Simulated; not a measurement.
# CdSe, a composed functional: a self-consistent calculation at fixed positions

Program: an electronic-structure code (development build), plane waves with its own PAW datasets. The cell is a known structure type with other elements put in, at an estimated volume. It was generated, and needn't be a real material.

## Input

Lengths are in Å, energies in eV and positions fractional. Keys for the starting density, mixing and convergence are left out.

```yaml
crystal:
  lattice:
    - [0.0, 3.107227, 3.107227]
    - [3.107227, 0.0, 3.107227]
    - [3.107227, 3.107227, 0.0]
  atoms:
    - { symbol: Cd, position: [0.0, 0.0, 0.0] }
    - { symbol: Se, position: [0.25, 0.25, 0.25] }
kpoints:
  mp_grid: { grid: [5, 5, 5], shift: [0.0, 0.0, 0.0] }
magnetization:
  spin_polarized: false
scf:
  occupations: { method: fermi_dirac }
  lower_state_search: "off"
hamiltonian:
  pseudopotentials: { kind: paw }
  xc: { exchange: { pbe: 0.65, b88: 0.35 }, correlation: lyp }
basis:
  ecutwfc: 420
```

## Result

- Free energy: -13732.0915 eV per cell, -6866.0457 eV per atom (its zero depends on the PAW datasets)
- Energy extrapolated to zero smearing: -13732.0900 eV per cell
- Valence electrons: 36
- k-points at the start of the run: 10
- Spin: not polarised

Electrons near each atom are the smooth valence density's integral over a sphere (radii in Å: Cd 1.40, Se 1.40). The spheres may overlap, only waves up to 11 Å⁻¹ are summed, and the values aren't ionic charges.

| Atom | Electrons |
|---|---|
| Cd 1 | 18.66 |
| Se 2 | 15.05 |

Long-wave Fourier components of the smooth valence density, as its integral over the cell times exp(-iG·r), in electrons:

| h k l | d, Å | Re | Im |
|---|---|---|---|
| 0 0 1 | 3.588 | 14.9 | -12.1 |
| 0 1 0 | 3.588 | 14.9 | -12.1 |
| 1 0 0 | 3.588 | 14.9 | -12.1 |
| 1 1 1 | 3.588 | 14.9 | 12.1 |
| 0 1 1 | 3.107 | 2.61 | 0.00 |
| 1 0 1 | 3.107 | 2.61 | 0.00 |
| 1 1 0 | 3.107 | 2.61 | 0.00 |
| 0 1 -1 | 2.197 | 18.8 | 0.00 |
| 1 0 -1 | 2.197 | 18.8 | 0.00 |
| 1 1 2 | 2.197 | 18.8 | 0.00 |
| 1 2 1 | 2.197 | 18.8 | 0.00 |
| 1 -1 0 | 2.197 | 18.8 | 0.00 |
| 2 1 1 | 2.197 | 18.8 | 0.00 |
| 0 1 2 | 1.874 | 8.49 | 7.24 |

This state isn't known to be the ground state.
